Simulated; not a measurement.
# Pb4La2, r2SCAN: a self-consistent calculation at fixed positions

Program: an electronic-structure code (development build), plane waves with its own PAW datasets. The cell is a known structure type with other elements put in, then strained and with its atoms displaced. It was generated, and needn't be a real material.

## Input

Lengths are in Å, energies in eV and positions fractional. Keys for the starting density, mixing and convergence are left out.

```yaml
crystal:
  lattice:
    - [-0.043039, 4.672339, 4.707322]
    - [4.58472, 0.028403, 4.635879]
    - [4.631833, 4.648009, -0.01871]
  atoms:
    - { symbol: Pb, position: [0.611642, 0.61371, 0.625167] }
    - { symbol: Pb, position: [0.127232, 0.653166, 0.599034] }
    - { symbol: Pb, position: [0.656487, 0.610437, 0.097311] }
    - { symbol: Pb, position: [0.653362, 0.122279, 0.557231] }
    - { symbol: La, position: [0.954946, 0.01729, 0.070791] }
    - { symbol: La, position: [0.265, 0.26311, 0.210989] }
kpoints:
  mp_grid: { grid: [4, 4, 4], shift: [0.0, 0.5, 0.5] }
magnetization:
  spin_polarized: false
scf:
  occupations: { method: fermi_dirac, width: 0.0111 }
  lower_state_search: "off"
hamiltonian:
  pseudopotentials: { kind: paw }
  xc: r2scan
basis:
  ecutwfc: 500
```

## Result

- Free energy: -60214.4751 eV per cell, -10035.7459 eV per atom (its zero depends on the PAW datasets)
- Energy extrapolated to zero smearing: -60214.4738 eV per cell
- Valence electrons: 78
- k-points at the start of the run: 32
- Spin: not polarised

Electrons near each atom are the smooth valence density's integral over a sphere (radii in Å: Pb 1.40, La 1.40). The spheres may overlap, only waves up to 11 Å⁻¹ are summed, and the values aren't ionic charges.

| Atom | Electrons |
|---|---|
| Pb 1 | 12.06 |
| Pb 2 | 12.07 |
| Pb 3 | 12.08 |
| Pb 4 | 12.13 |
| La 5 | 8.19 |
| La 6 | 8.11 |

Long-wave Fourier components of the smooth valence density, as its integral over the cell times exp(-iG·r), in electrons:

| h k l | d, Å | Re | Im |
|---|---|---|---|
| 1 0 0 | 5.425 | -6.88 | 12.5 |
| 0 0 1 | 5.388 | -9.76 | 1.35 |
| 1 1 1 | 5.359 | -7.77 | -11.4 |
| 0 1 0 | 5.315 | -8.58 | 7.63 |
| 1 1 0 | 4.680 | 4.24 | 2.29 |
| 1 0 1 | 4.646 | 2.15 | -1.92 |
| 0 1 1 | 4.629 | -7.59 | -6.11 |
| 1 0 -1 | 3.324 | 6.76 | 2.12 |
| 2 1 1 | 3.316 | 9.19 | -2.01 |
| 1 1 2 | 3.281 | 5.84 | 1.45 |
| 0 1 -1 | 3.279 | 8.62 | 1.89 |
| 1 -1 0 | 3.277 | 8.38 | -0.25 |
| 1 2 1 | 3.260 | 8.69 | -6.23 |
| 2 1 0 | 2.841 | 13.7 | 15.2 |

This state isn't known to be the ground state.
